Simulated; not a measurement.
# TeAu2MgO12, a composed functional: a self-consistent calculation at fixed positions

Program: an electronic-structure code (development build), plane waves with its own PAW datasets. The cell is a known structure type with other elements put in, at an estimated volume. It was generated, and needn't be a real material.

## Input

Lengths are in Å, energies in eV and positions fractional. Keys for the starting density, mixing and convergence are left out.

```yaml
crystal:
  lattice:
    - [2.680574, 4.64289, 0.0]
    - [-2.680574, 4.64289, 0.0]
    - [0.0, 0.0, 9.801543]
  atoms:
    - { symbol: Te, position: [0.0, 0.0, 0.0] }
    - { symbol: Au, position: [0.33333, 0.33334, 0.0] }
    - { symbol: Au, position: [0.66667, 0.66666, 0.0] }
    - { symbol: Mg, position: [0.0, 0.0, 0.5] }
    - { symbol: O, position: [0.307, 0.693, 0.1045] }
    - { symbol: O, position: [0.0, 0.307, 0.1045] }
    - { symbol: O, position: [0.693, 0.0, 0.1045] }
    - { symbol: O, position: [0.0, 0.693, 0.8955] }
    - { symbol: O, position: [0.693, 0.307, 0.8955] }
    - { symbol: O, position: [0.307, 0.0, 0.8955] }
    - { symbol: O, position: [0.307, 0.693, 0.3769] }
    - { symbol: O, position: [0.0, 0.307, 0.3769] }
    - { symbol: O, position: [0.693, 0.0, 0.3769] }
    - { symbol: O, position: [0.0, 0.693, 0.6231] }
    - { symbol: O, position: [0.693, 0.307, 0.6231] }
    - { symbol: O, position: [0.307, 0.0, 0.6231] }
kpoints:
  mp_grid: { grid: [4, 4, 2], shift: [0.0, 0.0, 0.5] }
magnetization:
  spin_polarized: false
scf:
  occupations: { method: fermi_dirac }
  lower_state_search: "off"
hamiltonian:
  pseudopotentials: { kind: paw }
  xc:
    exchange: { pbe: { weight: 1.0, kappa: 1.288, mu: 0.2767 } }
    correlation: lyp
basis:
  ecutwfc: 420
```

## Result

- Free energy: -42303.7642 eV per cell, -2643.9853 eV per atom (its zero depends on the PAW datasets)
- Energy extrapolated to zero smearing: -42303.2711 eV per cell
- Valence electrons: 136
- k-points at the start of the run: 5
- Spin: not polarised

Electrons near each atom are the smooth valence density's integral over a sphere (radii in Å: Te 1.40, Au 1.40, Mg 1.40, O 0.95). The spheres may overlap, only waves up to 11 Å⁻¹ are summed, and the values aren't ionic charges.

| Atom | Electrons |
|---|---|
| Te 1 | 15.32 |
| Au 2 | 18.06 |
| Au 3 | 18.06 |
| Mg 4 | 9.79 |
| O 5 | 5.69 |
| O 6 | 5.69 |
| O 7 | 5.69 |
| O 8 | 5.69 |
| O 9 | 5.69 |
| O 10 | 5.69 |
| O 11 | 5.18 |
| O 12 | 5.18 |
| O 13 | 5.18 |
| O 14 | 5.18 |
| O 15 | 5.18 |
| O 16 | 5.18 |

Long-wave Fourier components of the smooth valence density, as its integral over the cell times exp(-iG·r), in electrons:

| h k l | d, Å | Re | Im |
|---|---|---|---|
| 0 0 1 | 9.802 | 43.6 | 0.00 |
| 0 0 2 | 4.901 | 60.2 | 0.00 |
| 0 1 0 | 4.643 | 11.4 | 0.00 |
| 1 0 0 | 4.643 | 11.4 | 0.00 |
| 1 1 0 | 4.643 | 11.4 | 0.00 |
| 0 1 1 | 4.196 | -10.7 | 0.00 |
| 0 1 -1 | 4.196 | -10.7 | 0.00 |
| 1 0 1 | 4.196 | -10.7 | 0.00 |
| 1 0 -1 | 4.196 | -10.7 | 0.00 |
| 1 1 1 | 4.196 | -10.7 | 0.00 |
| 1 1 -1 | 4.196 | -10.7 | 0.00 |
| 0 1 2 | 3.370 | 5.64 | 0.00 |
| 0 1 -2 | 3.370 | 5.64 | 0.00 |
| 1 0 2 | 3.370 | 5.64 | 0.00 |

This state isn't known to be the ground state.
